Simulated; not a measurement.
# O7Be4Te, a composed functional: a self-consistent calculation at fixed positions

Program: an electronic-structure code (development build), plane waves with its own PAW datasets. The cell is strained, with displaced atoms. It was generated, and needn't be a real material.

## Input

Lengths are in Å, energies in eV and positions fractional. Keys for the starting density, mixing and convergence are left out.

```yaml
crystal:
  lattice:
    - [0.070784, 3.569022, 3.543443]
    - [3.622639, -0.086785, 3.701013]
    - [3.619121, 3.723073, -0.083267]
  atoms:
    - { symbol: O, position: [0.708868, 0.786468, 0.738983] }
    - { symbol: O, position: [0.743737, 0.256161, 0.25992] }
    - { symbol: O, position: [0.733762, 0.258513, 0.739122] }
    - { symbol: O, position: [0.2703, 0.763271, 0.713721] }
    - { symbol: O, position: [0.262182, 0.766633, 0.254606] }
    - { symbol: O, position: [0.747556, 0.734111, 0.264338] }
    - { symbol: O, position: [0.25353, 0.250032, 0.742542] }
    - { symbol: Be, position: [0.651881, 0.627016, 0.588838] }
    - { symbol: Be, position: [0.114396, 0.663229, 0.582057] }
    - { symbol: Be, position: [0.629405, 0.630552, 0.138509] }
    - { symbol: Be, position: [0.617752, 0.105815, 0.63529] }
    - { symbol: Te, position: [0.984404, 0.001268, 0.00195] }
kpoints:
  mp_grid: { grid: [5, 4, 4], shift: [0.5, 0.5, 0.0] }
magnetization:
  spin_polarized: false
scf:
  occupations: { method: fermi_dirac }
  lower_state_search: "off"
hamiltonian:
  pseudopotentials: { kind: paw }
  xc:
    exchange: { pbe: { weight: 1.0, kappa: 1.223, mu: 0.2486 } }
    correlation: pbesol
basis:
  ecutwfc: 420
```

## Result

- Free energy: -11412.8063 eV per cell, -951.0672 eV per atom (its zero depends on the PAW datasets)
- Energy extrapolated to zero smearing: -11412.8063 eV per cell
- Valence electrons: 66
- k-points at the start of the run: 40
- Spin: not polarised

Electrons near each atom are the smooth valence density's integral over a sphere (radii in Å: O 0.95, Be 1.31, Te 1.40). The spheres may overlap, only waves up to 11 Å⁻¹ are summed, and the values aren't ionic charges.

| Atom | Electrons |
|---|---|
| O 1 | 6.10 |
| O 2 | 5.99 |
| O 3 | 5.97 |
| O 4 | 5.98 |
| O 5 | 6.06 |
| O 6 | 6.13 |
| O 7 | 5.97 |
| Be 8 | 6.36 |
| Be 9 | 5.20 |
| Be 10 | 5.68 |
| Be 11 | 6.77 |
| Te 12 | 15.69 |

Long-wave Fourier components of the smooth valence density, as the integral over the cell of the density times exp(-iG·r), in electrons:

| h k l | d, Å | Re | Im |
|---|---|---|---|
| 0 1 0 | 4.301 | 11.7 | 6.59 |
| 0 0 1 | 4.295 | 6.67 | 6.12 |
| 1 1 1 | 4.172 | 8.40 | -5.63 |
| 1 0 0 | 4.063 | 6.66 | 7.47 |
| 1 0 1 | 3.683 | 15.6 | -1.00 |
| 1 1 0 | 3.657 | 15.0 | -1.39 |
| 0 1 1 | 3.584 | 15.5 | 0.08 |
| 0 1 -1 | 2.685 | 3.59 | -2.66 |
| 1 1 2 | 2.594 | 4.12 | 1.12 |
| 1 2 1 | 2.588 | 3.65 | -1.18 |
| 1 -1 0 | 2.544 | 3.42 | 1.34 |
| 1 0 -1 | 2.533 | 3.99 | 2.37 |
| 2 1 1 | 2.514 | 3.59 | 2.36 |
| 1 0 2 | 2.263 | 8.02 | -2.73 |

This state isn't known to be the ground state.
